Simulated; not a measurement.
# Sn4Ni4Y4, PBE: a self-consistent calculation at fixed positions

Program: an electronic-structure code (development build), plane waves with its own PAW datasets. The cell is disordered. It was generated, and needn't be a real material.

## Input

Lengths are in Å, energies in eV and positions fractional. Keys for the starting density, mixing and convergence are left out.

```yaml
crystal:
  lattice:
    - [7.344151, -0.051341, 1.122208]
    - [1.106645, 6.587162, -0.135022]
    - [0.516948, -0.504263, 5.682483]
  atoms:
    - { symbol: Sn, position: [0.786316, 0.166044, 0.800874] }
    - { symbol: Sn, position: [0.368596, 0.275399, 0.737057] }
    - { symbol: Sn, position: [0.748382, 0.568161, 0.102185] }
    - { symbol: Sn, position: [0.629797, 0.51353, 0.680366] }
    - { symbol: Ni, position: [0.470716, 0.890499, 0.746095] }
    - { symbol: Ni, position: [0.335486, 0.592247, 0.514696] }
    - { symbol: Ni, position: [0.265587, 0.960457, 0.46541] }
    - { symbol: Ni, position: [0.02601, 0.40982, 0.735135] }
    - { symbol: "Y", position: [0.11703, 0.278432, 0.220947] }
    - { symbol: "Y", position: [0.69938, 0.140816, 0.321225] }
    - { symbol: "Y", position: [0.082454, 0.853918, 0.930661] }
    - { symbol: "Y", position: [0.928132, 0.739815, 0.469481] }
kpoints:
  mp_grid: { grid: [3, 3, 3], shift: [0.5, 0.0, 0.5] }
magnetization:
  spin_polarized: false
scf:
  occupations: { method: gaussian, width: 0.0105 }
  lower_state_search: "off"
hamiltonian:
  pseudopotentials: { kind: paw }
  xc: pbe
basis:
  ecutwfc: 420
```

## Result

- Free energy: -62848.6306 eV per cell, -5237.3859 eV per atom (its zero depends on the PAW datasets)
- Energy extrapolated to zero smearing: -62848.6303 eV per cell
- Valence electrons: 172
- k-points at the start of the run: 14
- Spin: not polarised

Electrons near each atom are the smooth valence density's integral over a sphere (radii in Å: Sn 1.40, Ni 1.38, Y 1.40). The spheres may overlap, only waves up to 11 Å⁻¹ are summed, and the values aren't ionic charges.

| Atom | Electrons |
|---|---|
| Sn 1 | 12.53 |
| Sn 2 | 12.55 |
| Sn 3 | 12.37 |
| Sn 4 | 12.60 |
| Ni 5 | 17.46 |
| Ni 6 | 17.47 |
| Ni 7 | 17.37 |
| Ni 8 | 17.65 |
| Y 9 | 8.89 |
| Y 10 | 9.04 |
| Y 11 | 8.93 |
| Y 12 | 9.04 |

Long-wave Fourier components of the smooth valence density, as its integral over the cell times exp(-iG·r), in electrons:

| h k l | d, Å | Re | Im |
|---|---|---|---|
| 1 0 0 | 7.093 | -4.06 | -10.9 |
| 0 1 0 | 6.542 | -8.93 | -1.11 |
| 0 0 1 | 5.511 | -30.1 | 42.9 |
| 1 1 0 | 5.315 | -0.57 | -22.6 |
| 1 0 1 | 5.025 | 19.2 | 13.6 |
| 0 1 -1 | 4.524 | -6.02 | -4.56 |
| 1 -1 0 | 4.424 | -17.1 | -1.47 |
| 1 1 1 | 3.997 | -4.47 | -8.34 |
| 1 -1 1 | 3.972 | -6.58 | -20.0 |
| 0 1 1 | 3.961 | 5.79 | -17.8 |
| 1 0 -1 | 3.892 | 9.14 | 39.6 |
| 1 1 -1 | 3.674 | -16.0 | 5.88 |
| 2 0 0 | 3.546 | -10.2 | 9.96 |
| 2 0 1 | 3.409 | -0.93 | 10.8 |

This state isn't known to be the ground state.
